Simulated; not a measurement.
# Ni2Te2, PBE: a self-consistent calculation at fixed positions

Program: an electronic-structure code (development build), plane waves with its own PAW datasets. The cell is a known structure type with other elements put in, at an estimated volume. It was generated, and needn't be a real material.

## Input

Lengths are in Å, energies in eV and positions fractional. Keys for the starting density, mixing and convergence are left out.

```yaml
crystal:
  lattice:
    - [1.884792, 3.264555, 0.0]
    - [-1.884792, 3.264555, 0.0]
    - [0.0, 0.0, 6.282641]
  atoms:
    - { symbol: Ni, position: [0.0, 0.0, 0.0], spin: 1.82, spin_axis: [0.0, 0.0, 1.0] }
    - { symbol: Ni, position: [0.0, 0.0, 0.5], spin: 1.82, spin_axis: [0.89891, 0.0, 0.43814] }
    - { symbol: Te, position: [0.33333, 0.33334, 0.25] }
    - { symbol: Te, position: [0.66666, 0.66667, 0.75] }
kpoints:
  mp_grid: { grid: [6, 6, 3], shift: [0.0, 0.0, 0.0] }
magnetization:
  noncollinear: true
  spin_orbit: false
scf:
  occupations: { method: cold, width: 0.0302 }
hamiltonian:
  pseudopotentials: { kind: paw }
  xc: pbe
basis:
  ecutwfc: 420
```

## Result

The moments were held by a constraint that the input above leaves out: spin_locking {"lock_directions": true}.

- Free energy: -25639.5255 eV per cell, -6409.8814 eV per atom (its zero depends on the PAW datasets)
- Energy extrapolated to zero smearing: -25639.5249 eV per cell
- Valence electrons: 68
- k-points at the start of the run: 14
- Spin: spinor wavefunctions, with every site's spin moment under 0.01 μB

Electrons near each atom are the smooth valence density's integral over a sphere (radii in Å: Ni 1.38, Te 1.40). The spheres may overlap, only waves up to 11 Å⁻¹ are summed, and the values aren't ionic charges.

| Atom | Electrons |
|---|---|
| Ni 1 | 17.62 |
| Ni 2 | 17.62 |
| Te 3 | 14.14 |
| Te 4 | 14.14 |

Long-wave Fourier components of the smooth valence density, as its integral over the cell times exp(-iG·r), in electrons:

| h k l | d, Å | Re | Im |
|---|---|---|---|
| 0 1 0 | 3.265 | 18.3 | 0.00 |
| 1 0 0 | 3.265 | 18.3 | 0.00 |
| 1 1 0 | 3.265 | 18.3 | 0.00 |
| 0 0 2 | 3.141 | 8.43 | 0.00 |
| 0 1 1 | 2.897 | -15.7 | 0.00 |
| 0 1 -1 | 2.897 | 15.7 | 0.00 |
| 1 0 1 | 2.897 | -15.7 | 0.00 |
| 1 0 -1 | 2.897 | 15.7 | 0.00 |
| 1 1 1 | 2.897 | 15.7 | 0.00 |
| 1 1 -1 | 2.897 | -15.7 | 0.00 |
| 0 1 2 | 2.264 | 30.0 | 0.00 |
| 0 1 -2 | 2.264 | 30.0 | 0.00 |
| 1 0 2 | 2.264 | 30.0 | 0.00 |
| 1 0 -2 | 2.264 | 30.0 | 0.00 |
